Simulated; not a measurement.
# S2CuSc, a composed functional: a self-consistent calculation at fixed positions

Program: an electronic-structure code (development build), plane waves with its own PAW datasets. The cell matches entry 1527295 of the Crystallography Open Database, at 1.006 times its volume per atom.

## Input

Lengths are in Å, energies in eV and positions fractional. Keys for the starting density, mixing and convergence are left out.

```yaml
crystal:
  lattice:
    - [1.870544, 3.239875, 0.0]
    - [-1.870544, 3.239875, 0.0]
    - [0.0, 0.0, 6.110721]
  atoms:
    - { symbol: S, position: [0.3333, 0.3334, 0.776] }
    - { symbol: S, position: [0.6667, 0.6666, 0.2542] }
    - { symbol: Cu, position: [0.3333, 0.3334, 0.4126], spin: 1.0 }
    - { symbol: Sc, position: [0.0, 0.0, 0.0] }
kpoints:
  mp_grid: { grid: [3, 3, 2], shift: [0, 0, 0] }
magnetization:
  spin_polarized: true
scf:
  occupations: { method: gaussian, width: 0.2698 }
hamiltonian:
  pseudopotentials: { kind: paw }
  xc:
    exchange: pbe
    correlation: pbe
    exx: [{ coeff: 0.192, omega: 0.627 }, { coeff: 0.074 }]
basis:
  ecutwfc: 420
```

## Result

The hybrid ran on the mesh above. Its free energy and density were then corrected to a 6×6×3 mesh, by adding the change that a PBE run showed between the two meshes.

- Free energy: -10570.9269 eV per cell, -2642.7317 eV per atom (its zero depends on the PAW datasets)
- Valence electrons: 42
- k-points at the start of the run: 8
- Spin: collinear, with every site's spin moment under 0.01 μB

Electrons near each atom are the smooth valence density's integral over a sphere (radii in Å: S 1.32, Cu 1.40, Sc 1.40). The spheres may overlap, only waves up to 11 Å⁻¹ are summed, and the values aren't ionic charges.

| Atom | Electrons |
|---|---|
| S 1 | 5.51 |
| S 2 | 5.52 |
| Cu 3 | 18.76 |
| Sc 4 | 9.48 |

Long-wave Fourier components of the smooth valence density, as its integral over the cell times exp(-iG·r), in electrons:

| h k l | d, Å | Re | Im |
|---|---|---|---|
| 0 0 1 | 6.111 | -5.15 | -9.19 |
| 0 1 0 | 3.240 | -3.94 | -13.0 |
| 1 0 0 | 3.240 | -3.93 | -13.1 |
| 1 1 0 | 3.240 | -3.93 | 13.1 |
| 0 0 2 | 3.055 | 7.74 | 14.2 |
| 0 1 1 | 2.862 | 9.61 | 13.9 |
| 0 1 -1 | 2.862 | 14.2 | 6.39 |
| 1 0 1 | 2.862 | 9.60 | 13.9 |
| 1 0 -1 | 2.862 | 14.1 | 6.40 |
| 1 1 1 | 2.862 | 14.1 | -6.40 |
| 1 1 -1 | 2.862 | 9.60 | -13.9 |
| 0 1 2 | 2.223 | 13.0 | -10.7 |
| 0 1 -2 | 2.223 | -6.90 | 0.81 |
| 1 0 2 | 2.223 | 13.0 | -10.7 |

This state isn't known to be the ground state.
